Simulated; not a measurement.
# NaCrSe4TbRb, r2SCAN +U: a self-consistent calculation at fixed positions

Program: an electronic-structure code (development build), plane waves with its own PAW datasets. The cell is a stack of two films. It was generated, and needn't be a real material.

## Input

Lengths are in Å, energies in eV and positions fractional. Keys for the starting density, mixing and convergence are left out.

```yaml
crystal:
  lattice:
    - [3.998072, -0.017696, 0.060412]
    - [-2.031974, 7.702679, 0.005553]
    - [0.118809, 0.037781, 8.002901]
  atoms:
    - { symbol: Na, position: [0.586637, 0.378394, 0.044779] }
    - { symbol: Cr, position: [0.290754, 0.842698, 0.225199], spin: 3.0 }
    - { symbol: Se, position: [0.72003, 0.603793, 0.307371] }
    - { symbol: Se, position: [0.91537, 0.070989, 0.111617] }
    - { symbol: Se, position: [0.79777, 0.970623, 0.704041] }
    - { symbol: Se, position: [0.11463, 0.624402, 0.472437] }
    - { symbol: Tb, position: [0.171285, 0.742244, 0.874075], spin: 6.0 }
    - { symbol: Rb, position: [0.442833, 0.30658, 0.595672] }
kpoints:
  mp_grid: { grid: [5, 3, 3], shift: [0.5, 0.0, 0.5] }
magnetization:
  spin_polarized: true
scf:
  occupations: { method: fermi_dirac, width: 0.1244 }
hamiltonian:
  pseudopotentials: { kind: paw }
  xc: r2scan
  hubbard:
    projectors: all-electron-ortho-atomic
    sites:
      - { species: Cr, l: d, u_eff: 3.66 }
      - { species: Tb, l: f, u_eff: 5.14 }
basis:
  ecutwfc: 500
```

## Result

- Free energy: -40020.3159 eV per cell, -5002.5395 eV per atom (its zero depends on the PAW datasets)
- Energy extrapolated to zero smearing: -40020.2245 eV per cell
- Valence electrons: 115
- k-points at the start of the run: 23
- Spin: collinear
- Total spin moment of the cell: about 11.1 μB

Electrons near each atom are the smooth valence density's integral over a sphere (radii in Å: Na 1.40, Cr 1.40, Se 1.40, Tb 1.40, Rb 1.40). The spheres may overlap, only waves up to 11 Å⁻¹ are summed, and the values aren't ionic charges. The spin moments are the program's own, from other spheres that don't overlap.

| Atom | Electrons | Spin moment, μB |
|---|---|---|
| Na 1 | 8.26 | 0.04 |
| Cr 2 | 12.97 | 3.97 |
| Se 3 | 15.43 | -0.04 |
| Se 4 | 14.88 | -0.24 |
| Se 5 | 14.95 | -0.18 |
| Se 6 | 15.43 | -0.04 |
| Tb 7 | 16.52 | 6.31 |
| Rb 8 | 7.48 | 0.01 |

Long-wave Fourier components of the smooth valence density, as its integral over the cell times exp(-iG·r), in electrons:

| h k l | d, Å | Re | Im |
|---|---|---|---|
| 0 0 1 | 8.000 | 2.90 | -10.5 |
| 0 1 0 | 7.693 | 3.62 | 30.8 |
| 0 1 1 | 5.572 | 20.8 | 4.87 |
| 0 1 -1 | 5.519 | 12.4 | -16.1 |
| 0 0 2 | 4.000 | -8.59 | -5.80 |
| 1 -1 0 | 3.877 | -7.12 | -7.90 |
| 1 0 0 | 3.860 | 14.0 | 2.13 |
| 0 2 0 | 3.847 | 1.70 | -10.3 |
| 0 1 2 | 3.563 | -48.1 | -38.9 |
| 0 1 -2 | 3.535 | 9.27 | 9.89 |
| 1 -1 1 | 3.526 | -8.81 | -2.17 |
| 1 0 1 | 3.520 | 3.36 | 3.73 |
| 0 2 1 | 3.480 | -17.3 | 7.75 |
| 0 2 -1 | 3.454 | 7.70 | 16.1 |

This state isn't known to be the ground state. An open f shell has many self-consistent states, and a run often ends in a higher one.
